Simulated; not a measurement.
# Ba4W2O12Fe2, PBE +U: a self-consistent calculation at fixed positions

Program: an electronic-structure code (development build), plane waves with its own PAW datasets. The cell matches entry 1533031 of the Crystallography Open Database, at 0.962 times its volume per atom.

## Input

Lengths are in Å, energies in eV and positions fractional. Keys for the starting density, mixing and convergence are left out.

```yaml
crystal:
  lattice:
    - [0.0, 4.01534356, 4.01534356]
    - [4.01534356, 0.0, 4.01534356]
    - [8.03068712, 8.03068712, 0.0]
  atoms:
    - { symbol: Ba, position: [0.25, 0.25, 0.125] }
    - { symbol: Ba, position: [0.25, 0.25, 0.625] }
    - { symbol: Ba, position: [0.75, 0.75, 0.375] }
    - { symbol: Ba, position: [0.75, 0.75, 0.875] }
    - { symbol: W, position: [0.0, 0.0, 0.0], spin: 1.0 }
    - { symbol: W, position: [0.0, 0.0, 0.5], spin: -1.0 }
    - { symbol: O, position: [0.7682, 0.2318, 0.1159] }
    - { symbol: O, position: [0.7682, 0.2318, 0.6159] }
    - { symbol: O, position: [0.2318, 0.7682, 0.1159] }
    - { symbol: O, position: [0.2318, 0.7682, 0.6159] }
    - { symbol: O, position: [0.2318, 0.7682, 0.3841] }
    - { symbol: O, position: [0.2318, 0.7682, 0.8841] }
    - { symbol: O, position: [0.7682, 0.2318, 0.3841] }
    - { symbol: O, position: [0.7682, 0.2318, 0.8841] }
    - { symbol: O, position: [0.2318, 0.2318, 0.3841] }
    - { symbol: O, position: [0.2318, 0.2318, 0.8841] }
    - { symbol: O, position: [0.7682, 0.7682, 0.1159] }
    - { symbol: O, position: [0.7682, 0.7682, 0.6159] }
    - { symbol: Fe, position: [0.5, 0.5, 0.25], spin: 4.0 }
    - { symbol: Fe, position: [0.5, 0.5, 0.75], spin: -4.0 }
kpoints:
  mp_grid: { grid: [4, 4, 2], shift: [0.0, 0.0, 0.0] }
magnetization:
  spin_polarized: true
scf:
  occupations: { method: fermi_dirac }
hamiltonian:
  pseudopotentials: { kind: paw }
  xc: pbe
  hubbard:
    projectors: all-electron-ortho-atomic
    sites:
      - { species: Fe, l: d, u_eff: 6.09 }
      - { species: W, l: d, u_eff: 3.24 }
basis:
  ecutwfc: 420
```

## Result

- Free energy: -60343.8875 eV per cell, -3017.1944 eV per atom (its zero depends on the PAW datasets)
- Energy extrapolated to zero smearing: -60343.8875 eV per cell
- Valence electrons: 172
- k-points at the start of the run: 20 (the crystal's symmetry wasn't imposed)
- Spin: collinear
- Total spin moment of the cell: about 0.0 μB

Electrons near each atom are the smooth valence density's integral over a sphere (radii in Å: Ba 1.40, W 1.40, O 0.95, Fe 1.40). The spheres may overlap, only waves up to 11 Å⁻¹ are summed, and the values aren't ionic charges. The spin moments are the program's own, from other spheres that don't overlap.

| Atom | Electrons | Spin moment, μB |
|---|---|---|
| Ba 1 | 7.43 | 0.00 |
| Ba 2 | 7.43 | 0.00 |
| Ba 3 | 7.43 | 0.00 |
| Ba 4 | 7.43 | 0.00 |
| W 5 | 14.21 | 0.00 |
| W 6 | 14.21 | 0.00 |
| O 7 | 5.81 | 0.02 |
| O 8 | 5.81 | -0.02 |
| O 9 | 5.81 | 0.02 |
| O 10 | 5.81 | -0.02 |
| O 11 | 5.81 | 0.02 |
| O 12 | 5.81 | -0.02 |
| O 13 | 5.81 | 0.02 |
| O 14 | 5.81 | -0.02 |
| O 15 | 5.81 | 0.02 |
| O 16 | 5.81 | -0.02 |
| O 17 | 5.81 | 0.02 |
| O 18 | 5.81 | -0.02 |
| Fe 19 | 15.30 | 3.50 |
| Fe 20 | 15.30 | -3.50 |

Long-wave Fourier components of the smooth valence density, as its integral over the cell times exp(-iG·r), in electrons:

| h k l | d, Å | Re | Im |
|---|---|---|---|
| 0 0 2 | 4.636 | 0.65 | 0.00 |
| 0 1 0 | 4.636 | 0.71 | 0.00 |
| 1 0 0 | 4.636 | 0.71 | 0.00 |
| 1 1 2 | 4.636 | 0.65 | 0.00 |
| 0 1 2 | 4.015 | 44.4 | 0.00 |
| 1 0 2 | 4.015 | 44.4 | 0.00 |
| 1 1 0 | 4.015 | 44.3 | 0.00 |
| 0 1 -2 | 2.839 | 31.0 | 0.00 |
| 1 0 -2 | 2.839 | 31.0 | 0.00 |
| 1 1 4 | 2.839 | 31.3 | 0.00 |
| 1 2 2 | 2.839 | 31.0 | 0.00 |
| 1 -1 0 | 2.839 | 30.9 | 0.00 |
| 2 1 2 | 2.839 | 31.0 | 0.00 |
| 0 1 4 | 2.421 | -10.8 | 0.00 |

This state isn't known to be the ground state.
